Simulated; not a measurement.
# KMg2Te2, PBE: a self-consistent calculation at fixed positions

Program: an electronic-structure code (development build), plane waves with its own PAW datasets. The cell is a known structure type with other elements put in, at an estimated volume. It was generated, and needn't be a real material.

## Input

Lengths are in Å, energies in eV and positions fractional. Keys for the starting density, mixing and convergence are left out.

```yaml
crystal:
  lattice:
    - [4.893056, 0.0, 0.0]
    - [-2.446528, 4.237513, 0.0]
    - [0.0, 0.0, 7.959091]
  atoms:
    - { symbol: K, position: [0.0, 0.0, 0.0] }
    - { symbol: Mg, position: [0.3333, 0.6667, 0.6315] }
    - { symbol: Mg, position: [0.6667, 0.3333, 0.3685] }
    - { symbol: Te, position: [0.3333, 0.6667, 0.246] }
    - { symbol: Te, position: [0.6667, 0.3333, 0.754] }
kpoints:
  mp_grid: { grid: [4, 4, 3], shift: [0.0, 0.0, 0.5] }
magnetization:
  spin_polarized: false
scf:
  occupations: { method: fermi_dirac }
  lower_state_search: "off"
hamiltonian:
  pseudopotentials: { kind: paw }
  xc: pbe
basis:
  ecutwfc: 420
```

## Result

- Free energy: -19348.5881 eV per cell, -3869.7176 eV per atom (its zero depends on the PAW datasets)
- Energy extrapolated to zero smearing: -19348.5401 eV per cell
- Valence electrons: 61
- k-points at the start of the run: 17
- Spin: not polarised

Electrons near each atom are the smooth valence density's integral over a sphere (radii in Å: K 1.40, Mg 1.40, Te 1.40). The spheres may overlap, only waves up to 11 Å⁻¹ are summed, and the values aren't ionic charges.

| Atom | Electrons |
|---|---|
| K 1 | 7.85 |
| Mg 2 | 8.76 |
| Mg 3 | 8.76 |
| Te 4 | 14.14 |
| Te 5 | 14.14 |

Long-wave Fourier components of the smooth valence density, as its integral over the cell times exp(-iG·r), in electrons:

| h k l | d, Å | Re | Im |
|---|---|---|---|
| 0 0 1 | 7.959 | -3.79 | 0.00 |
| 0 1 0 | 4.237 | -13.6 | 0.00 |
| 1 0 0 | 4.237 | -13.6 | 0.00 |
| 1 -1 0 | 4.237 | -13.6 | 0.00 |
| 0 0 2 | 3.979 | -18.3 | 0.00 |
| 0 1 1 | 3.740 | 20.4 | 0.00 |
| 0 1 -1 | 3.740 | 1.37 | 0.00 |
| 1 0 1 | 3.740 | 1.37 | 0.00 |
| 1 0 -1 | 3.740 | 20.4 | 0.00 |
| 1 -1 1 | 3.740 | 20.4 | 0.00 |
| 1 -1 -1 | 3.740 | 1.38 | 0.00 |
| 0 1 2 | 2.901 | 27.3 | 0.00 |
| 0 1 -2 | 2.901 | 1.84 | 0.00 |
| 1 0 2 | 2.901 | 1.84 | 0.00 |

This state isn't known to be the ground state.
